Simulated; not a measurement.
# Si2S6, r2SCAN0: a self-consistent calculation at fixed positions

Program: an electronic-structure code (development build), plane waves with its own PAW datasets. The cell is a known structure type with other elements put in, at an estimated volume. It was generated, and needn't be a real material.

## Input

Lengths are in Å, energies in eV and positions fractional. Keys for the starting density, mixing and convergence are left out.

```yaml
crystal:
  lattice:
    - [5.323562, 0.0, 0.0]
    - [0.0, 5.323562, 0.0]
    - [0.0, 0.0, 5.323562]
  atoms:
    - { symbol: Si, position: [0.0, 0.0, 0.0] }
    - { symbol: Si, position: [0.5, 0.5, 0.5] }
    - { symbol: S, position: [0.25, 0.0, 0.5] }
    - { symbol: S, position: [0.5, 0.75, 0.0] }
    - { symbol: S, position: [0.75, 0.0, 0.5] }
    - { symbol: S, position: [0.5, 0.25, 0.0] }
    - { symbol: S, position: [0.0, 0.5, 0.75] }
    - { symbol: S, position: [0.0, 0.5, 0.25] }
kpoints:
  mp_grid: { grid: [2, 2, 2], shift: [0, 0, 0] }
magnetization:
  spin_polarized: false
scf:
  occupations: { method: gaussian, width: 0.044 }
hamiltonian:
  pseudopotentials: { kind: paw }
  xc: r2scan0
basis:
  ecutwfc: 500
```

## Result

The hybrid ran on the mesh above. Its free energy and density were then corrected to a 4×4×4 mesh, by adding the change that an r2SCAN run showed between the two meshes.

- Free energy: -6700.3935 eV per cell, -837.5492 eV per atom (its zero depends on the PAW datasets)
- Valence electrons: 44
- k-points at the start of the run: 4
- Spin: not polarised

Electrons near each atom are the smooth valence density's integral over a sphere (radii in Å: Si 1.40, S 1.32). The spheres may overlap, only waves up to 11 Å⁻¹ are summed, and the values aren't ionic charges.

| Atom | Electrons |
|---|---|
| Si 1 | 2.54 |
| Si 2 | 2.54 |
| S 3 | 4.97 |
| S 4 | 4.97 |
| S 5 | 4.97 |
| S 6 | 4.97 |
| S 7 | 4.97 |
| S 8 | 4.97 |

Long-wave Fourier components of the smooth valence density, as its integral over the cell times exp(-iG·r), in electrons:

| h k l | d, Å | Re | Im |
|---|---|---|---|
| 0 1 1 | 3.764 | -3.81 | 0.00 |
| 0 1 -1 | 3.764 | -3.81 | 0.00 |
| 1 0 1 | 3.764 | -3.81 | 0.00 |
| 1 0 -1 | 3.764 | -3.81 | 0.00 |
| 1 1 0 | 3.764 | -3.81 | 0.00 |
| 1 -1 0 | 3.764 | -3.81 | 0.00 |
| 0 0 2 | 2.662 | 4.68 | 0.00 |
| 0 2 0 | 2.662 | 4.68 | 0.00 |
| 2 0 0 | 2.662 | 4.68 | 0.00 |
| 0 1 2 | 2.381 | 5.93 | 0.00 |
| 0 1 -2 | 2.381 | 5.93 | 0.00 |
| 0 2 1 | 2.381 | -5.93 | 0.00 |
| 0 2 -1 | 2.381 | -5.93 | 0.00 |
| 1 0 2 | 2.381 | -5.93 | 0.00 |

This state isn't known to be the ground state.
